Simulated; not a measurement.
# SnMnPd2, a composed functional: a self-consistent calculation at fixed positions

Program: an electronic-structure code (development build), plane waves with its own PAW datasets. The cell is strained, with displaced atoms. It was generated, and needn't be a real material.

## Input

Lengths are in Å, energies in eV and positions fractional. Keys for the starting density, mixing and convergence are left out.

```yaml
crystal:
  lattice:
    - [-0.109866, 3.12894, 3.119587]
    - [2.977294, -0.009862, 3.019582]
    - [3.209238, 3.260879, -0.241805]
  atoms:
    - { symbol: Sn, position: [0.511737, 0.553699, 0.47001] }
    - { symbol: Mn, position: [0.051918, 0.049675, 0.963878], spin: 4.5 }
    - { symbol: Pd, position: [0.280035, 0.362798, 0.218892], spin: 1.0 }
    - { symbol: Pd, position: [0.840079, 0.811124, 0.718572], spin: 1.0 }
kpoints:
  mp_grid: { grid: [3, 3, 3], shift: [0, 0, 0] }
magnetization:
  spin_polarized: true
scf:
  occupations: { method: fermi_dirac }
hamiltonian:
  pseudopotentials: { kind: paw }
  xc:
    exchange: pbe
    correlation: pbe
    exx: { coeff: 0.308, omega: 0.235 }
basis:
  ecutwfc: 420
```

## Result

The hybrid ran on the mesh above. Its free energy and density were then corrected to a 5×5×5 mesh, by adding the change that a PBE run showed between the two meshes.

- Free energy: -23881.3707 eV per cell, -5970.3427 eV per atom (its zero depends on the PAW datasets)
- Valence electrons: 65
- k-points at the start of the run: 14
- Spin: collinear
- Total spin moment of the cell: about 4.6 μB

Electrons near each atom are the smooth valence density's integral over a sphere (radii in Å: Sn 1.40, Mn 1.40, Pd 1.40). The spheres may overlap, only waves up to 11 Å⁻¹ are summed, and the values aren't ionic charges. The spin moments are the program's own, from other spheres that don't overlap.

| Atom | Electrons | Spin moment, μB |
|---|---|---|
| Sn 1 | 12.52 | -0.01 |
| Mn 2 | 14.19 | 4.29 |
| Pd 3 | 17.61 | 0.12 |
| Pd 4 | 17.58 | 0.12 |

Long-wave Fourier components of the smooth valence density, as its integral over the cell times exp(-iG·r), in electrons:

| h k l | d, Å | Re | Im |
|---|---|---|---|
| 0 0 1 | 3.904 | 1.75 | 0.79 |
| 1 0 0 | 3.696 | 6.11 | -4.85 |
| 0 1 0 | 3.540 | -1.65 | 1.83 |
| 1 1 1 | 3.527 | 0.83 | -2.01 |
| 1 0 1 | 3.196 | -4.59 | 4.31 |
| 1 1 0 | 3.175 | 1.71 | 9.80 |
| 0 1 1 | 3.133 | -3.55 | 6.09 |
| 1 0 -1 | 2.359 | 28.8 | -16.1 |
| 0 1 -1 | 2.300 | 25.7 | -19.5 |
| 1 1 2 | 2.277 | 29.7 | -10.7 |
| 2 1 1 | 2.207 | 19.2 | -22.1 |
| 1 -1 0 | 2.199 | 29.6 | 4.08 |
| 1 2 1 | 2.120 | 15.4 | -23.5 |
| 1 1 -1 | 2.003 | 0.76 | -3.19 |

This state isn't known to be the ground state.
